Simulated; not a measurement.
# AgMgSb, r2SCAN: a self-consistent calculation at fixed positions

Program: an electronic-structure code (development build), plane waves with its own PAW datasets. The cell is a slab in vacuum. It was generated, and needn't be a real material.

## Input

Lengths are in Å, energies in eV and positions fractional. Keys for the starting density, mixing and convergence are left out.

```yaml
crystal:
  lattice:
    - [4.487636, 0.0, 0.0]
    - [-2.192108, 3.941049, 0.0]
    - [0.0, 0.0, 15.976053]
  atoms:
    - { symbol: Ag, position: [0.354025, 0.542154, 0.127032] }
    - { symbol: Mg, position: [0.044257, 0.903454, 0.043904] }
    - { symbol: Sb, position: [0.7021, 0.22297, 0.175074] }
kpoints:
  mp_grid: { grid: [5, 5, 1], shift: [0.5, 0.5, 0.0] }
magnetization:
  spin_polarized: false
scf:
  occupations: { method: fermi_dirac }
  lower_state_search: "off"
hamiltonian:
  pseudopotentials: { kind: paw }
  xc: r2scan
basis:
  ecutwfc: 500
```

## Result

- Free energy: -16028.3231 eV per cell, -5342.7744 eV per atom (its zero depends on the PAW datasets)
- Energy extrapolated to zero smearing: -16028.2783 eV per cell
- Valence electrons: 44
- k-points at the start of the run: 13
- Spin: not polarised

Electrons near each atom are the smooth valence density's integral over a sphere (radii in Å: Ag 1.40, Mg 1.40, Sb 1.40). The spheres may overlap, only waves up to 11 Å⁻¹ are summed, and the values aren't ionic charges.

| Atom | Electrons |
|---|---|
| Ag 1 | 18.17 |
| Mg 2 | 8.65 |
| Sb 3 | 13.06 |

Long-wave Fourier components of the smooth valence density, as the integral over the cell of the density times exp(-iG·r), in electrons:

| h k l | d, Å | Re | Im |
|---|---|---|---|
| 0 0 1 | 15.976 | 29.1 | -29.2 |
| 0 0 2 | 7.988 | -0.68 | -33.9 |
| 0 0 3 | 5.325 | -18.6 | -15.8 |
| 0 0 4 | 3.994 | -14.8 | 3.84 |
| 0 1 0 | 3.941 | -6.13 | -2.31 |
| 1 0 0 | 3.922 | -4.73 | -3.65 |
| 1 -1 0 | 3.878 | -0.09 | 6.26 |
| 0 1 1 | 3.826 | -8.28 | 8.86 |
| 0 1 -1 | 3.826 | 2.31 | -4.62 |
| 1 0 1 | 3.809 | -0.47 | 1.52 |
| 1 0 -1 | 3.809 | -0.61 | -12.6 |
| 1 -1 1 | 3.768 | 10.5 | 7.02 |
| 1 -1 -1 | 3.768 | -2.98 | -0.85 |
| 0 1 2 | 3.534 | 2.45 | 18.1 |

This state isn't known to be the ground state.
